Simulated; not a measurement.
# Ru3B2Nd, PBEsol: a self-consistent calculation at fixed positions

Program: an electronic-structure code (development build), plane waves with its own PAW datasets. The cell is a crystal's, with a point defect. It was generated, and needn't be a real material.

## Input

Lengths are in Å, energies in eV and positions fractional. Keys for the starting density, mixing and convergence are left out.

```yaml
crystal:
  lattice:
    - [5.450814, -0.039769, -0.033846]
    - [-2.759848, 4.836141, 0.046348]
    - [-0.018796, 0.018869, 3.074048]
  atoms:
    - { symbol: Ru, position: [0.482434, 0.9584, 0.514517] }
    - { symbol: Ru, position: [0.490361, 0.53721, 0.49595] }
    - { symbol: Ru, position: [0.989189, 0.491443, 0.479325] }
    - { symbol: B, position: [0.358992, 0.680715, 0.011177] }
    - { symbol: B, position: [0.668819, 0.298381, 0.017789] }
    - { symbol: Nd, position: [0.999421, 0.010672, 0.999407] }
kpoints:
  mp_grid: { grid: [4, 4, 6], shift: [0.0, 0.0, 0.0] }
magnetization:
  spin_polarized: false
scf:
  occupations: { method: tetrahedron }
  lower_state_search: "off"
hamiltonian:
  pseudopotentials: { kind: paw }
  xc: pbesol
basis:
  ecutwfc: 420
```

## Result

- Free energy: -24990.2963 eV per cell, -4165.0494 eV per atom (its zero depends on the PAW datasets)
- Valence electrons: 68
- k-points at the start of the run: 52
- Spin: not polarised

Electrons near each atom are the smooth valence density's integral over a sphere (radii in Å: Ru 1.40, B 1.15, Nd 1.40). The spheres may overlap, only waves up to 11 Å⁻¹ are summed, and the values aren't ionic charges.

| Atom | Electrons |
|---|---|
| Ru 1 | 15.76 |
| Ru 2 | 15.65 |
| Ru 3 | 15.45 |
| B 4 | 3.57 |
| B 5 | 2.90 |
| Nd 6 | 11.66 |

Long-wave Fourier components of the smooth valence density, as its integral over the cell times exp(-iG·r), in electrons:

| h k l | d, Å | Re | Im |
|---|---|---|---|
| 0 1 0 | 4.816 | -4.60 | 4.92 |
| 1 -1 0 | 4.773 | -5.81 | 6.67 |
| 1 0 0 | 4.714 | -5.28 | -1.08 |
| 0 0 1 | 3.074 | -19.9 | -0.90 |
| 1 -2 0 | 2.784 | 0.99 | -1.02 |
| 1 1 0 | 2.749 | -0.38 | -6.32 |
| 2 -1 0 | 2.725 | -0.41 | -4.37 |
| 0 1 1 | 2.605 | 12.6 | -1.87 |
| 1 -1 -1 | 2.604 | 12.7 | -3.25 |
| 1 0 -1 | 2.580 | 12.1 | 2.43 |
| 0 1 -1 | 2.577 | 12.9 | -6.08 |
| 1 0 1 | 2.569 | 12.4 | -0.54 |
| 1 -1 1 | 2.565 | 12.3 | -2.68 |
| 0 2 0 | 2.408 | 24.0 | 0.39 |

This state isn't known to be the ground state.
